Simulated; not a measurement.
# Eu3Ga4Pt4, a composed functional: a self-consistent calculation at fixed positions

Program: an electronic-structure code (development build), plane waves with its own PAW datasets. The cell is a known structure type with other elements put in, then strained and with its atoms displaced. It was generated, and needn't be a real material.

## Input

Lengths are in Å, energies in eV and positions fractional. Keys for the starting density, mixing and convergence are left out.

```yaml
crystal:
  lattice:
    - [-3.930983, 3.996171, 3.701498]
    - [4.064245, -4.058562, 3.897152]
    - [3.923506, 4.051086, -3.763889]
  atoms:
    - { symbol: Eu, position: [0.98878, 0.501076, 0.494151] }
    - { symbol: Eu, position: [0.512169, 0.017788, 0.511545] }
    - { symbol: Eu, position: [0.471654, 0.482434, 0.993365] }
    - { symbol: Ga, position: [0.587226, 0.589277, 0.584299] }
    - { symbol: Ga, position: [0.412052, 0.003861, 0.999277] }
    - { symbol: Ga, position: [0.005536, 0.995658, 0.4267] }
    - { symbol: Ga, position: [0.002221, 0.415588, 0.999776] }
    - { symbol: Pt, position: [0.240765, 0.24893, 0.244407] }
    - { symbol: Pt, position: [0.745929, 0.997175, 0.984926] }
    - { symbol: Pt, position: [0.017449, 0.019297, 0.760486] }
    - { symbol: Pt, position: [0.005778, 0.752802, 0.002499] }
kpoints:
  mp_grid: { grid: [4, 3, 3], shift: [0.5, 0.5, 0.5] }
magnetization:
  spin_polarized: false
scf:
  occupations: { method: fermi_dirac }
  lower_state_search: standard
hamiltonian:
  pseudopotentials: { kind: paw }
  xc: { exchange: r2scan, correlation: pbesol }
basis:
  ecutwfc: 500
```

## Result

- Free energy: -91743.2989 eV per cell, -8340.2999 eV per atom (its zero depends on the PAW datasets)
- Energy extrapolated to zero smearing: -91743.0860 eV per cell
- Valence electrons: 175
- k-points at the start of the run: 18
- Spin: not polarised

Electrons near each atom are the smooth valence density's integral over a sphere (radii in Å: Eu 1.40, Ga 1.40, Pt 1.40). The spheres may overlap, only waves up to 11 Å⁻¹ are summed, and the values aren't ionic charges.

| Atom | Electrons |
|---|---|
| Eu 1 | 14.66 |
| Eu 2 | 14.67 |
| Eu 3 | 14.69 |
| Ga 4 | 12.12 |
| Ga 5 | 12.24 |
| Ga 6 | 12.31 |
| Ga 7 | 12.21 |
| Pt 8 | 17.10 |
| Pt 9 | 17.12 |
| Pt 10 | 17.25 |
| Pt 11 | 17.05 |

Long-wave Fourier components of the smooth valence density, as its integral over the cell times exp(-iG·r), in electrons:

| h k l | d, Å | Re | Im |
|---|---|---|---|
| 1 -1 0 | 5.672 | 20.2 | -0.53 |
| 0 0 1 | 5.663 | 21.5 | 3.07 |
| 0 1 0 | 5.599 | 20.7 | -4.26 |
| 0 1 -1 | 5.567 | 18.8 | -4.27 |
| 1 0 0 | 5.480 | 21.0 | -3.26 |
| 1 0 -1 | 5.411 | 20.5 | -3.27 |
| 1 -1 1 | 4.023 | -1.05 | 2.97 |
| 1 -1 -1 | 3.992 | 1.55 | 1.67 |
| 1 1 -1 | 3.797 | -2.26 | 2.05 |
| 1 -2 1 | 3.287 | -15.0 | 7.50 |
| 1 -2 0 | 3.285 | -12.9 | 5.30 |
| 0 1 1 | 3.264 | -10.4 | 7.01 |
| 1 0 1 | 3.248 | -12.3 | -0.72 |
| 0 1 -2 | 3.245 | -11.2 | 5.27 |

This state isn't known to be the ground state.
